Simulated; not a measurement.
# K2VN5, PBEsol: a self-consistent calculation at fixed positions

Program: an electronic-structure code (development build), plane waves with its own PAW datasets. The cell is a known structure type with other elements put in, at an estimated volume. It was generated, and needn't be a real material.

## Input

Lengths are in Å, energies in eV and positions fractional. Keys for the starting density, mixing and convergence are left out.

```yaml
crystal:
  lattice:
    - [5.6589, 0.0, 0.0]
    - [0.0, 5.6589, 0.0]
    - [0.0, 0.0, 3.509182]
  atoms:
    - { symbol: K, position: [0.0, 0.5, 0.5] }
    - { symbol: K, position: [0.5, 0.0, 0.5] }
    - { symbol: V, position: [0.0, 0.0, 0.0] }
    - { symbol: "N", position: [0.0, 0.0, 0.5] }
    - { symbol: "N", position: [0.219, 0.219, 0.0] }
    - { symbol: "N", position: [0.781, 0.219, 0.0] }
    - { symbol: "N", position: [0.781, 0.781, 0.0] }
    - { symbol: "N", position: [0.219, 0.781, 0.0] }
kpoints:
  mp_grid: { grid: [3, 3, 5], shift: [0.5, 0.5, 0.0] }
magnetization:
  spin_polarized: false
scf:
  occupations: { method: fermi_dirac }
  lower_state_search: "off"
hamiltonian:
  pseudopotentials: { kind: paw }
  xc: pbesol
basis:
  ecutwfc: 420
```

## Result

- Free energy: -7799.1582 eV per cell, -974.8948 eV per atom (its zero depends on the PAW datasets)
- Energy extrapolated to zero smearing: -7799.0667 eV per cell
- Valence electrons: 56
- k-points at the start of the run: 9
- Spin: not polarised

Electrons near each atom are the smooth valence density's integral over a sphere (radii in Å: K 1.40, V 1.40, N 1.02). The spheres may overlap, only waves up to 11 Å⁻¹ are summed, and the values aren't ionic charges.

| Atom | Electrons |
|---|---|
| K 1 | 8.00 |
| K 2 | 8.00 |
| V 3 | 15.83 |
| N 4 | 4.86 |
| N 5 | 4.58 |
| N 6 | 4.58 |
| N 7 | 4.58 |
| N 8 | 4.58 |

Long-wave Fourier components of the smooth valence density, as its integral over the cell times exp(-iG·r), in electrons:

| h k l | d, Å | Re | Im |
|---|---|---|---|
| 0 1 0 | 5.659 | 19.1 | 0.00 |
| 1 0 0 | 5.659 | 19.1 | 0.00 |
| 1 1 0 | 4.001 | 1.86 | 0.00 |
| 1 -1 0 | 4.001 | 1.86 | 0.00 |
| 0 0 1 | 3.509 | 8.84 | 0.00 |
| 0 1 1 | 2.982 | 7.44 | 0.00 |
| 0 1 -1 | 2.982 | 7.44 | 0.00 |
| 1 0 1 | 2.982 | 7.44 | 0.00 |
| 1 0 -1 | 2.982 | 7.44 | 0.00 |
| 0 2 0 | 2.829 | 9.03 | 0.00 |
| 2 0 0 | 2.829 | 9.03 | 0.00 |
| 1 1 1 | 2.638 | 14.0 | 0.00 |
| 1 1 -1 | 2.638 | 14.0 | 0.00 |
| 1 -1 1 | 2.638 | 14.0 | 0.00 |

This state isn't known to be the ground state.
